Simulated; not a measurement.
# Al2Ag2Te4Co, r2SCAN: a self-consistent calculation at fixed positions

Program: an electronic-structure code (development build), plane waves with its own PAW datasets. The cell is a crystal's, with a point defect. It was generated, and needn't be a real material.

## Input

Lengths are in Å, energies in eV and positions fractional. Keys for the starting density, mixing and convergence are left out.

```yaml
crystal:
  lattice:
    - [0.042244, 6.300929, -0.050097]
    - [6.373852, 0.042244, -0.085348]
    - [3.288231, 3.218652, -5.973361]
  atoms:
    - { symbol: Al, position: [0.488733, 0.471194, 0.999625] }
    - { symbol: Al, position: [0.233585, 0.743533, 0.508373] }
    - { symbol: Ag, position: [0.976397, 0.990927, 0.034439] }
    - { symbol: Ag, position: [0.732842, 0.25035, 0.498343] }
    - { symbol: Te, position: [0.378298, 0.391955, 0.753111] }
    - { symbol: Te, position: [0.624468, 0.114191, 0.210832] }
    - { symbol: Te, position: [0.892426, 0.889441, 0.742289] }
    - { symbol: Te, position: [0.131491, 0.588756, 0.264044] }
    - { symbol: Co, position: [0.578156, 0.833727, 0.617653] }
kpoints:
  mp_grid: { grid: [3, 3, 3], shift: [0.0, 0.0, 0.0] }
magnetization:
  spin_polarized: false
scf:
  occupations: { method: fermi_dirac }
  lower_state_search: "off"
hamiltonian:
  pseudopotentials: { kind: paw }
  xc: r2scan
basis:
  ecutwfc: 500
```

## Result

- Free energy: -49398.8640 eV per cell, -5488.7627 eV per atom (its zero depends on the PAW datasets)
- Energy extrapolated to zero smearing: -49398.7498 eV per cell
- Valence electrons: 125
- k-points at the start of the run: 14
- Spin: not polarised

Electrons near each atom are the smooth valence density's integral over a sphere (radii in Å: Al 1.40, Ag 1.40, Te 1.40, Co 1.39). The spheres may overlap, only waves up to 11 Å⁻¹ are summed, and the values aren't ionic charges.

| Atom | Electrons |
|---|---|
| Al 1 | 2.19 |
| Al 2 | 2.02 |
| Ag 3 | 18.24 |
| Ag 4 | 18.23 |
| Te 5 | 14.32 |
| Te 6 | 14.41 |
| Te 7 | 14.23 |
| Te 8 | 14.22 |
| Co 9 | 16.62 |

Long-wave Fourier components of the smooth valence density, as its integral over the cell times exp(-iG·r), in electrons:

| h k l | d, Å | Re | Im |
|---|---|---|---|
| 0 0 1 | 5.904 | -10.2 | 7.29 |
| 0 1 1 | 5.671 | 0.88 | 5.36 |
| 1 0 1 | 5.595 | 18.3 | -27.2 |
| 0 1 0 | 5.545 | 21.1 | -2.39 |
| 1 0 0 | 5.522 | -0.17 | 23.1 |
| 1 1 1 | 4.509 | 14.2 | 4.24 |
| 1 -1 0 | 4.451 | -0.08 | 19.1 |
| 1 1 2 | 3.637 | 24.3 | -31.9 |
| 1 -1 -1 | 3.567 | 33.8 | -46.3 |
| 1 -1 1 | 3.541 | 21.3 | 31.4 |
| 1 1 0 | 3.533 | 18.3 | 39.6 |
| 0 1 2 | 3.389 | 23.2 | -29.7 |
| 1 0 2 | 3.362 | 20.5 | 26.6 |
| 1 0 -1 | 3.315 | 22.9 | -3.48 |

This state isn't known to be the ground state.
